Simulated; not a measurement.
# KCl, r2SCAN: a self-consistent calculation at fixed positions

Program: an electronic-structure code (development build), plane waves with its own PAW datasets. The cell matches entry 1011127 of the Crystallography Open Database, at 1.015 times its volume per atom.

## Input

Lengths are in Å, energies in eV and positions fractional. Keys for the starting density, mixing and convergence are left out.

```yaml
crystal:
  lattice:
    - [0.0, 3.153899, 3.153899]
    - [3.153899, 0.0, 3.153899]
    - [3.153899, 3.153899, 0.0]
  atoms:
    - { symbol: K, position: [0.0, 0.0, 0.0] }
    - { symbol: Cl, position: [0.5, 0.5, 0.5] }
kpoints:
  mp_grid: { grid: [5, 5, 5], shift: [0.0, 0.0, 0.0] }
magnetization:
  spin_polarized: false
scf:
  occupations: { method: methfessel_paxton, width: 0.0166 }
  lower_state_search: "off"
hamiltonian:
  pseudopotentials: { kind: paw }
  xc: r2scan
basis:
  ecutwfc: 500
```

## Result

- Free energy: -2630.4729 eV per cell, -1315.2365 eV per atom (its zero depends on the PAW datasets)
- Energy extrapolated to zero smearing: -2630.4729 eV per cell
- Valence electrons: 16
- k-points at the start of the run: 10
- Spin: not polarised

Electrons near each atom are the smooth valence density's integral over a sphere (radii in Å: K 1.40, Cl 1.28). The spheres may overlap, only waves up to 11 Å⁻¹ are summed, and the values aren't ionic charges.

| Atom | Electrons |
|---|---|
| K 1 | 7.82 |
| Cl 2 | 6.24 |

Long-wave Fourier components of the smooth valence density, as its integral over the cell times exp(-iG·r), in electrons:

| h k l | d, Å | Re | Im |
|---|---|---|---|
| 0 0 1 | 3.642 | 1.36 | 0.00 |
| 0 1 0 | 3.642 | 1.36 | 0.00 |
| 1 0 0 | 3.642 | 1.36 | 0.00 |
| 1 1 1 | 3.642 | 1.36 | 0.00 |
| 0 1 1 | 3.154 | 9.11 | 0.00 |
| 1 0 1 | 3.154 | 9.11 | 0.00 |
| 1 1 0 | 3.154 | 9.11 | 0.00 |
| 0 1 -1 | 2.230 | 5.46 | 0.00 |
| 1 0 -1 | 2.230 | 5.46 | 0.00 |
| 1 1 2 | 2.230 | 5.46 | 0.00 |
| 1 2 1 | 2.230 | 5.46 | 0.00 |
| 1 -1 0 | 2.230 | 5.46 | 0.00 |
| 2 1 1 | 2.230 | 5.46 | 0.00 |
| 0 1 2 | 1.902 | 1.57 | 0.00 |

This state isn't known to be the ground state.
